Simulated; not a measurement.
# H12B4, a composed functional: a self-consistent calculation at fixed positions

Program: an electronic-structure code (development build), plane waves with its own PAW datasets. The cell is a known structure type with other elements put in, at an estimated volume, with no exact symmetry. It was generated, and needn't be a real material.

## Input

Lengths are in Å, energies in eV and positions fractional. Keys for the starting density, mixing and convergence are left out.

```yaml
crystal:
  lattice:
    - [4.59803594, -0.00170694, 0.06040674]
    - [-0.00251986, 6.80610576, -0.12226397]
    - [-1.5223887, -0.10368024, 5.38796898]
  atoms:
    - { symbol: H, position: [0.208671, 0.507822, 0.79565] }
    - { symbol: H, position: [0.307025, 0.997381, 0.68643] }
    - { symbol: H, position: [0.803896, 0.509102, 0.188288] }
    - { symbol: H, position: [0.702214, 0.99137, 0.308271] }
    - { symbol: H, position: [0.11568, 0.379491, 0.470426] }
    - { symbol: H, position: [0.38663, 0.874744, 0.024576] }
    - { symbol: H, position: [0.870434, 0.622961, 0.526431] }
    - { symbol: H, position: [0.620398, 0.129831, 0.98727] }
    - { symbol: H, position: [0.79412, 0.339256, 0.660736] }
    - { symbol: H, position: [0.698596, 0.862951, 0.823279] }
    - { symbol: H, position: [0.210945, 0.64361, 0.327605] }
    - { symbol: H, position: [0.310477, 0.14107, 0.173522] }
    - { symbol: B, position: [0.004603, 0.467803, 0.632284] }
    - { symbol: B, position: [0.476969, 0.954924, 0.844277] }
    - { symbol: B, position: [0.998842, 0.539465, 0.370598] }
    - { symbol: B, position: [0.509021, 0.043917, 0.147066] }
kpoints:
  mp_grid: { grid: [4, 3, 4], shift: [0.5, 0.5, 0.0] }
magnetization:
  spin_polarized: false
scf:
  occupations: { method: methfessel_paxton, width: 0.0154 }
  lower_state_search: "off"
hamiltonian:
  pseudopotentials: { kind: paw }
  xc: { exchange: { rpbe: 0.79, slater: 0.21 }, correlation: pbesol }
basis:
  ecutwfc: 420
```

## Result

- Free energy: -811.1000 eV per cell, -50.6938 eV per atom (its zero depends on the PAW datasets)
- Energy extrapolated to zero smearing: -811.1000 eV per cell
- Valence electrons: 24
- k-points at the start of the run: 24
- Spin: not polarised

Electrons near each atom are the smooth valence density's integral over a sphere (radii in Å: H 0.66, B 1.15). The spheres may overlap, only waves up to 11 Å⁻¹ are summed, and the values aren't ionic charges.

| Atom | Electrons |
|---|---|
| H 1 | 0.82 |
| H 2 | 0.90 |
| H 3 | 0.80 |
| H 4 | 0.82 |
| H 5 | 0.79 |
| H 6 | 0.76 |
| H 7 | 0.78 |
| H 8 | 0.74 |
| H 9 | 0.68 |
| H 10 | 0.77 |
| H 11 | 0.73 |
| H 12 | 0.81 |
| B 13 | 3.68 |
| B 14 | 3.54 |
| B 15 | 3.71 |
| B 16 | 3.61 |

Long-wave Fourier components of the smooth valence density, as its integral over the cell times exp(-iG·r), in electrons:

| h k l | d, Å | Re | Im |
|---|---|---|---|
| 0 1 0 | 6.803 | 0.01 | 0.20 |
| 0 0 1 | 5.405 | -0.59 | -0.02 |
| 1 0 0 | 4.441 | -0.21 | -0.14 |
| 0 1 -1 | 4.311 | 7.14 | -0.11 |
| 0 1 1 | 4.157 | 6.54 | -0.03 |
| 1 0 -1 | 3.974 | -7.29 | -0.01 |
| 1 -1 0 | 3.737 | -10.3 | -0.05 |
| 1 1 0 | 3.701 | -9.87 | 0.06 |
| 1 1 -1 | 3.458 | -1.52 | -0.21 |
| 1 -1 -1 | 3.405 | 1.96 | -0.07 |
| 0 2 0 | 3.401 | 8.32 | -0.23 |
| 1 0 1 | 3.063 | -5.15 | -0.02 |
| 0 2 -1 | 2.928 | 3.67 | -0.06 |
| 0 2 1 | 2.832 | -4.31 | -0.05 |

This state isn't known to be the ground state.
